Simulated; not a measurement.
# Sc2O4Cu2, r2SCAN: a self-consistent calculation at fixed positions

Program: an electronic-structure code (development build), plane waves with its own PAW datasets. The cell matches entry 1531592 of the Crystallography Open Database, at 1.041 times its volume per atom.

## Input

Lengths are in Å, energies in eV and positions fractional. Keys for the starting density, mixing and convergence are left out.

```yaml
crystal:
  lattice:
    - [3.27998611, 0.0, 0.0]
    - [-1.63999305, 2.84055006, 0.0]
    - [0.0, 0.0, 11.52013412]
  atoms:
    - { symbol: Sc, position: [0.0, 0.0, 0.0] }
    - { symbol: Sc, position: [0.0, 0.0, 0.5] }
    - { symbol: O, position: [0.3333, 0.6667, 0.0894] }
    - { symbol: O, position: [0.6666, 0.3333, 0.5894] }
    - { symbol: O, position: [0.3333, 0.6667, 0.4106] }
    - { symbol: O, position: [0.6667, 0.3334, 0.9106] }
    - { symbol: Cu, position: [0.3333, 0.6667, 0.25] }
    - { symbol: Cu, position: [0.6666, 0.3333, 0.75] }
kpoints:
  mp_grid: { grid: [6, 6, 2], shift: [0.0, 0.0, 0.0] }
magnetization:
  spin_polarized: false
scf:
  occupations: { method: fermi_dirac, width: 0.1218 }
hamiltonian:
  pseudopotentials: { kind: paw }
  xc: r2scan
basis:
  ecutwfc: 500
```

## Result

- Free energy: -19828.2295 eV per cell, -2478.5287 eV per atom (its zero depends on the PAW datasets)
- Energy extrapolated to zero smearing: -19828.2295 eV per cell
- Valence electrons: 84
- k-points at the start of the run: 40
- Spin: not polarised

Electrons near each atom are the smooth valence density's integral over a sphere (radii in Å: Sc 1.40, O 0.95, Cu 1.40). The spheres may overlap, only waves up to 11 Å⁻¹ are summed, and the values aren't ionic charges.

| Atom | Electrons |
|---|---|
| Sc 1 | 9.77 |
| Sc 2 | 9.77 |
| O 3 | 5.77 |
| O 4 | 5.77 |
| O 5 | 5.77 |
| O 6 | 5.77 |
| Cu 7 | 18.89 |
| Cu 8 | 18.89 |

Long-wave Fourier components of the smooth valence density, as its integral over the cell times exp(-iG·r), in electrons:

| h k l | d, Å | Re | Im |
|---|---|---|---|
| 0 0 2 | 5.760 | -7.12 | 0.00 |
| 0 0 4 | 2.880 | 29.8 | 0.00 |
| 1 0 0 | 2.841 | -11.0 | -0.01 |
| 1 -1 0 | 2.841 | -11.0 | -0.01 |
| 0 1 0 | 2.841 | -11.0 | 0.00 |
| 1 0 1 | 2.758 | -32.0 | -0.01 |
| 1 0 -1 | 2.758 | 32.1 | 0.01 |
| 1 -1 1 | 2.758 | 32.0 | 0.01 |
| 1 -1 -1 | 2.758 | -32.0 | -0.01 |
| 0 1 1 | 2.758 | 32.1 | 0.00 |
| 0 1 -1 | 2.758 | -32.1 | 0.00 |
| 1 0 2 | 2.548 | 20.7 | 0.01 |
| 1 0 -2 | 2.548 | 20.7 | 0.00 |
| 1 -1 2 | 2.548 | 20.7 | 0.00 |

This state isn't known to be the ground state.
